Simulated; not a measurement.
# SnHfPd, a composed functional: a self-consistent calculation at fixed positions

Program: an electronic-structure code (development build), plane waves with its own PAW datasets. The cell is strained, with displaced atoms. It was generated, and needn't be a real material.

## Input

Lengths are in Å, energies in eV and positions fractional. Keys for the starting density, mixing and convergence are left out.

```yaml
crystal:
  lattice:
    - [0.100326, 3.018552, 3.168084]
    - [3.182548, -0.045234, 3.313643]
    - [3.135952, 3.117516, 0.001362]
  atoms:
    - { symbol: Sn, position: [0.537336, 0.508689, 0.465482] }
    - { symbol: Hf, position: [0.025088, 0.963008, 0.034186] }
    - { symbol: Pd, position: [0.279864, 0.306848, 0.224934], spin: 1.0 }
kpoints:
  mp_grid: { grid: [3, 3, 3], shift: [0, 0, 0] }
magnetization:
  spin_polarized: true
scf:
  occupations: { method: fermi_dirac }
hamiltonian:
  pseudopotentials: { kind: paw }
  xc:
    exchange: pbe
    correlation: pbe
    exx: { coeff: 0.349, omega: 0.173 }
basis:
  ecutwfc: 420
```

## Result

The hybrid ran on the mesh above. Its free energy and density were then corrected to a 5×5×5 mesh, by adding the change that a PBE run showed between the two meshes.

- Free energy: -28730.0460 eV per cell, -9576.6820 eV per atom (its zero depends on the PAW datasets)
- Valence electrons: 58
- k-points at the start of the run: 14
- Spin: collinear, with every site's spin moment under 0.01 μB

Electrons near each atom are the smooth valence density's integral over a sphere (radii in Å: Sn 1.40, Hf 1.40, Pd 1.40). The spheres may overlap, only waves up to 11 Å⁻¹ are summed, and the values aren't ionic charges.

| Atom | Electrons |
|---|---|
| Sn 1 | 12.52 |
| Hf 2 | 23.92 |
| Pd 3 | 17.83 |

Long-wave Fourier components of the smooth valence density, as the integral over the cell of the density times exp(-iG·r), in electrons:

| h k l | d, Å | Re | Im |
|---|---|---|---|
| 0 1 0 | 3.717 | 4.59 | -7.59 |
| 1 1 1 | 3.651 | 14.7 | 10.4 |
| 0 0 1 | 3.650 | 11.7 | -19.4 |
| 1 0 0 | 3.500 | 7.28 | -13.6 |
| 1 1 0 | 3.235 | 15.9 | 5.32 |
| 0 1 1 | 3.106 | 14.2 | 4.04 |
| 1 0 1 | 3.088 | 12.8 | -6.19 |
| 1 2 1 | 2.295 | 26.5 | -5.52 |
| 0 1 -1 | 2.287 | 26.2 | 0.03 |
| 1 1 2 | 2.211 | 26.8 | -5.79 |
| 1 0 -1 | 2.190 | 26.5 | -4.62 |
| 2 1 1 | 2.184 | 25.3 | -10.2 |
| 1 -1 0 | 2.170 | 25.9 | -4.66 |
| 1 2 0 | 1.983 | 12.3 | 9.76 |

This state isn't known to be the ground state.
